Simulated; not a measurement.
# GeAg2S4Ba, a composed functional: a self-consistent calculation at fixed positions

Program: an electronic-structure code (development build), plane waves with its own PAW datasets. The cell is a known structure type with other elements put in, at an estimated volume, with no exact symmetry. It was generated, and needn't be a real material.

## Input

Lengths are in Å, energies in eV and positions fractional. Keys for the starting density, mixing and convergence are left out.

```yaml
crystal:
  lattice:
    - [-3.49455192, 3.27099073, 3.82829631]
    - [3.39376315, -3.37500195, 3.83104118]
    - [3.43734184, 3.31779187, -3.91688151]
  atoms:
    - { symbol: Ge, position: [0.474807, 0.51686, 0.000865] }
    - { symbol: Ag, position: [0.73491, 0.256753, 0.536849] }
    - { symbol: Ag, position: [0.257685, 0.719689, 0.490372] }
    - { symbol: S, position: [0.520086, 0.519779, 0.343071] }
    - { symbol: S, position: [0.508789, 0.883245, 0.036856] }
    - { symbol: S, position: [0.170701, 0.175244, 0.661631] }
    - { symbol: S, position: [0.852746, 0.456996, 0.003818] }
    - { symbol: Ba, position: [0.022264, 0.013876, 0.029751] }
kpoints:
  mp_grid: { grid: [4, 4, 4], shift: [0.5, 0.0, 0.5] }
magnetization:
  spin_polarized: false
scf:
  occupations: { method: fermi_dirac }
  lower_state_search: "off"
hamiltonian:
  pseudopotentials: { kind: paw }
  xc: { exchange: b88, correlation: vwn5 }
basis:
  ecutwfc: 420
```

## Result

- Free energy: -29398.1105 eV per cell, -3674.7638 eV per atom (its zero depends on the PAW datasets)
- Energy extrapolated to zero smearing: -29398.1104 eV per cell
- Valence electrons: 86
- k-points at the start of the run: 32
- Spin: not polarised

Electrons near each atom are the smooth valence density's integral over a sphere (radii in Å: Ge 1.40, Ag 1.40, S 1.32, Ba 1.40). The spheres may overlap, only waves up to 11 Å⁻¹ are summed, and the values aren't ionic charges.

| Atom | Electrons |
|---|---|
| Ge 1 | 14.03 |
| Ag 2 | 18.17 |
| Ag 3 | 18.08 |
| S 4 | 5.75 |
| S 5 | 5.57 |
| S 6 | 5.72 |
| S 7 | 5.53 |
| Ba 8 | 7.41 |

Long-wave Fourier components of the smooth valence density, as the integral over the cell of the density times exp(-iG·r), in electrons:

| h k l | d, Å | Re | Im |
|---|---|---|---|
| 1 0 -1 | 5.163 | -2.62 | -1.79 |
| 0 1 -1 | 5.062 | -10.6 | 0.37 |
| 0 1 0 | 5.031 | -12.6 | -1.30 |
| 1 0 0 | 4.927 | -11.7 | -2.35 |
| 1 -1 0 | 4.783 | -11.6 | 4.86 |
| 0 0 1 | 4.699 | -9.72 | 0.45 |
| 1 1 -1 | 3.828 | -19.1 | -4.31 |
| 1 -1 -1 | 3.414 | 31.4 | 3.77 |
| 1 -1 1 | 3.293 | 32.8 | -1.26 |
| 1 1 -2 | 3.024 | 35.9 | -0.01 |
| 0 2 -1 | 2.991 | 37.3 | 13.1 |
| 2 0 -1 | 2.986 | 36.3 | 13.8 |
| 1 1 0 | 2.915 | 35.3 | -4.60 |
| 2 -1 -1 | 2.846 | -14.3 | -10.6 |

This state isn't known to be the ground state.
